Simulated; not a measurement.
# Si2LuPt2, r2SCAN: a self-consistent calculation at fixed positions

Program: an electronic-structure code (development build), plane waves with its own PAW datasets. The cell is disordered. It was generated, and needn't be a real material.

## Input

Lengths are in Å, energies in eV and positions fractional. Keys for the starting density, mixing and convergence are left out.

```yaml
crystal:
  lattice:
    - [5.084441, 0.170706, -0.593034]
    - [-0.490066, 4.346895, -1.053528]
    - [0.283289, 0.440645, 3.85295]
  atoms:
    - { symbol: Si, position: [0.256605, 0.701158, 0.598852] }
    - { symbol: Si, position: [0.419658, 0.999465, 0.092044] }
    - { symbol: Lu, position: [0.673246, 0.534943, 0.200239] }
    - { symbol: Pt, position: [0.993884, 0.050034, 0.144133] }
    - { symbol: Pt, position: [0.679719, 0.079741, 0.631422] }
kpoints:
  mp_grid: { grid: [4, 4, 5], shift: [0.5, 0.5, 0.5] }
magnetization:
  spin_polarized: false
scf:
  occupations: { method: cold, width: 0.1597 }
  lower_state_search: "off"
hamiltonian:
  pseudopotentials: { kind: paw }
  xc: r2scan
basis:
  ecutwfc: 500
```

## Result

- Free energy: -41096.2026 eV per cell, -8219.2405 eV per atom (its zero depends on the PAW datasets)
- Energy extrapolated to zero smearing: -41096.2022 eV per cell
- Valence electrons: 69
- k-points at the start of the run: 40
- Spin: not polarised

Electrons near each atom are the smooth valence density's integral over a sphere (radii in Å: Si 1.40, Lu 1.40, Pt 1.40). The spheres may overlap, only waves up to 11 Å⁻¹ are summed, and the values aren't ionic charges.

| Atom | Electrons |
|---|---|
| Si 1 | 3.27 |
| Si 2 | 4.36 |
| Lu 3 | 23.17 |
| Pt 4 | 17.36 |
| Pt 5 | 17.48 |

Long-wave Fourier components of the smooth valence density, as its integral over the cell times exp(-iG·r), in electrons:

| h k l | d, Å | Re | Im |
|---|---|---|---|
| 1 0 0 | 5.110 | -3.78 | 29.3 |
| 0 1 0 | 4.455 | 7.44 | -4.65 |
| 0 0 1 | 3.851 | 5.26 | -19.2 |
| 1 -1 0 | 3.452 | 10.8 | -2.92 |
| 1 1 0 | 3.271 | 16.8 | -9.22 |
| 1 0 -1 | 3.145 | -1.15 | 2.73 |
| 0 1 -1 | 3.126 | -8.32 | -12.5 |
| 1 0 1 | 3.011 | 14.7 | -5.24 |
| 0 1 1 | 2.739 | 0.08 | 15.4 |
| 1 -1 1 | 2.668 | 0.53 | -28.8 |
| 1 1 -1 | 2.665 | 29.6 | -3.22 |
| 2 0 0 | 2.555 | -5.62 | -18.6 |
| 1 -1 -1 | 2.483 | 25.5 | 15.5 |
| 1 1 1 | 2.351 | -16.1 | -20.7 |

This state isn't known to be the ground state.
